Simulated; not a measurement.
# UTl2Ag2Se4, PBE: a self-consistent calculation at fixed positions

Program: an electronic-structure code (development build), plane waves with its own PAW datasets. The cell matches entry 4325666 of the Crystallography Open Database, at 1.043 times its volume per atom.

## Input

Lengths are in Å, energies in eV and positions fractional. Keys for the starting density, mixing and convergence are left out.

```yaml
crystal:
  lattice:
    - [0.0, 4.289566, 0.0]
    - [7.347812, -2.144783, 0.0]
    - [-1.52566, 2.144783, -7.642659]
  atoms:
    - { symbol: U, position: [0.0, 0.0, 0.0] }
    - { symbol: Tl, position: [0.37149, 0.45226, 0.70928] }
    - { symbol: Tl, position: [0.62851, 0.54774, 0.29072] }
    - { symbol: Ag, position: [0.31027, 0.98949, 0.36895] }
    - { symbol: Ag, position: [0.68973, 0.01051, 0.63105] }
    - { symbol: Se, position: [0.07178, 0.78886, 0.6453] }
    - { symbol: Se, position: [0.92822, 0.21114, 0.3547] }
    - { symbol: Se, position: [0.65566, 0.24922, 0.9379] }
    - { symbol: Se, position: [0.34434, 0.75078, 0.0621] }
kpoints:
  mp_grid: { grid: [5, 3, 3], shift: [0.0, 0.0, 0.0] }
magnetization:
  spin_polarized: false
scf:
  occupations: { method: fermi_dirac }
  lower_state_search: "off"
hamiltonian:
  pseudopotentials: { kind: paw }
  xc: pbe
basis:
  ecutwfc: 420
```

## Result

- Free energy: -74041.3205 eV per cell, -8226.8134 eV per atom (its zero depends on the PAW datasets)
- Energy extrapolated to zero smearing: -74041.0924 eV per cell
- Valence electrons: 142
- k-points at the start of the run: 23
- Spin: not polarised

Electrons near each atom are the smooth valence density's integral over a sphere (radii in Å: U 1.40, Tl 1.40, Ag 1.40, Se 1.40). The spheres may overlap, only waves up to 11 Å⁻¹ are summed, and the values aren't ionic charges.

| Atom | Electrons |
|---|---|
| U 1 | 10.79 |
| Tl 2 | 11.16 |
| Tl 3 | 11.16 |
| Ag 4 | 18.03 |
| Ag 5 | 18.03 |
| Se 6 | 15.01 |
| Se 7 | 15.01 |
| Se 8 | 15.05 |
| Se 9 | 15.05 |

Long-wave Fourier components of the smooth valence density, as the integral over the cell of the density times exp(-iG·r), in electrons:

| h k l | d, Å | Re | Im |
|---|---|---|---|
| 0 0 1 | 7.643 | -8.71 | 0.00 |
| 0 1 0 | 7.206 | 32.1 | 0.00 |
| 0 1 -1 | 5.845 | -7.86 | 0.00 |
| 0 1 1 | 4.795 | -14.9 | 0.00 |
| 1 0 0 | 4.027 | -6.69 | 0.00 |
| 1 -1 1 | 4.027 | -6.69 | 0.00 |
| 1 0 1 | 3.916 | -15.9 | 0.00 |
| 1 -1 0 | 3.916 | -15.9 | 0.00 |
| 0 0 2 | 3.821 | 1.89 | 0.00 |
| 0 1 -2 | 3.688 | -18.4 | 0.00 |
| 0 2 0 | 3.603 | 2.97 | 0.00 |
| 0 2 -1 | 3.537 | -9.61 | 0.00 |
| 1 0 -1 | 3.291 | -1.87 | 0.00 |
| 1 -1 2 | 3.291 | -1.87 | 0.00 |

This state isn't known to be the ground state.
